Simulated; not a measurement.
# Cs2S6Sn2Zn2, PBE: a self-consistent calculation at fixed positions

Program: an electronic-structure code (development build), plane waves with its own PAW datasets. The cell is a known structure type with other elements put in, at an estimated volume. It was generated, and needn't be a real material.

## Input

Lengths are in Å, energies in eV and positions fractional. Keys for the starting density, mixing and convergence are left out.

```yaml
crystal:
  lattice:
    - [4.00738, 0.0, 0.0]
    - [2.00369, -7.618694, 0.0]
    - [0.0, 0.0, -10.583058]
  atoms:
    - { symbol: Cs, position: [0.74084, 0.51832, 0.75] }
    - { symbol: Cs, position: [0.25916, 0.48168, 0.25] }
    - { symbol: S, position: [0.05454, 0.89092, 0.75] }
    - { symbol: S, position: [0.94546, 0.10908, 0.25] }
    - { symbol: Sn, position: [0.0, 0.0, 0.0] }
    - { symbol: Sn, position: [0.0, 0.0, 0.5] }
    - { symbol: S, position: [0.38086, 0.23828, 0.94094] }
    - { symbol: S, position: [0.61914, 0.76172, 0.44094] }
    - { symbol: S, position: [0.61914, 0.76172, 0.05906] }
    - { symbol: S, position: [0.38086, 0.23828, 0.55906] }
    - { symbol: Zn, position: [0.45975, 0.0805, 0.75] }
    - { symbol: Zn, position: [0.54025, 0.9195, 0.25] }
kpoints:
  mp_grid: { grid: [5, 3, 2], shift: [0.5, 0.5, 0.0] }
magnetization:
  spin_polarized: false
scf:
  occupations: { method: cold, width: 0.027 }
  lower_state_search: "off"
hamiltonian:
  pseudopotentials: { kind: paw }
  xc: pbe
basis:
  ecutwfc: 420
```

## Result

- Free energy: -35449.4616 eV per cell, -2954.1218 eV per atom (its zero depends on the PAW datasets)
- Energy extrapolated to zero smearing: -35449.4620 eV per cell
- Valence electrons: 106
- k-points at the start of the run: 16
- Spin: not polarised

Electrons near each atom are the smooth valence density's integral over a sphere (radii in Å: Cs 1.40, S 1.32, Sn 1.40, Zn 1.40). The spheres may overlap, only waves up to 11 Å⁻¹ are summed, and the values aren't ionic charges.

| Atom | Electrons |
|---|---|
| Cs 1 | 6.69 |
| Cs 2 | 6.69 |
| S 3 | 5.31 |
| S 4 | 5.31 |
| Sn 5 | 12.03 |
| Sn 6 | 12.03 |
| S 7 | 5.27 |
| S 8 | 5.27 |
| S 9 | 5.27 |
| S 10 | 5.27 |
| Zn 11 | 11.34 |
| Zn 12 | 11.34 |

Long-wave Fourier components of the smooth valence density, as its integral over the cell times exp(-iG·r), in electrons:

| h k l | d, Å | Re | Im |
|---|---|---|---|
| 0 1 0 | 7.619 | 39.8 | 0.00 |
| 0 1 1 | 6.183 | 9.88 | 0.00 |
| 0 1 -1 | 6.183 | -9.88 | 0.00 |
| 0 0 2 | 5.292 | -5.82 | 0.00 |
| 0 1 2 | 4.346 | 8.11 | 0.00 |
| 0 1 -2 | 4.346 | 8.11 | 0.00 |
| 1 0 0 | 3.876 | -3.39 | 0.00 |
| 1 1 0 | 3.876 | -3.39 | 0.00 |
| 0 2 0 | 3.809 | 24.6 | 0.00 |
| 1 0 1 | 3.639 | 2.14 | 0.00 |
| 1 0 -1 | 3.639 | -2.14 | 0.00 |
| 1 1 1 | 3.639 | -2.14 | 0.00 |
| 1 1 -1 | 3.639 | 2.14 | 0.00 |
| 0 2 1 | 3.584 | 11.4 | 0.00 |

This state isn't known to be the ground state.
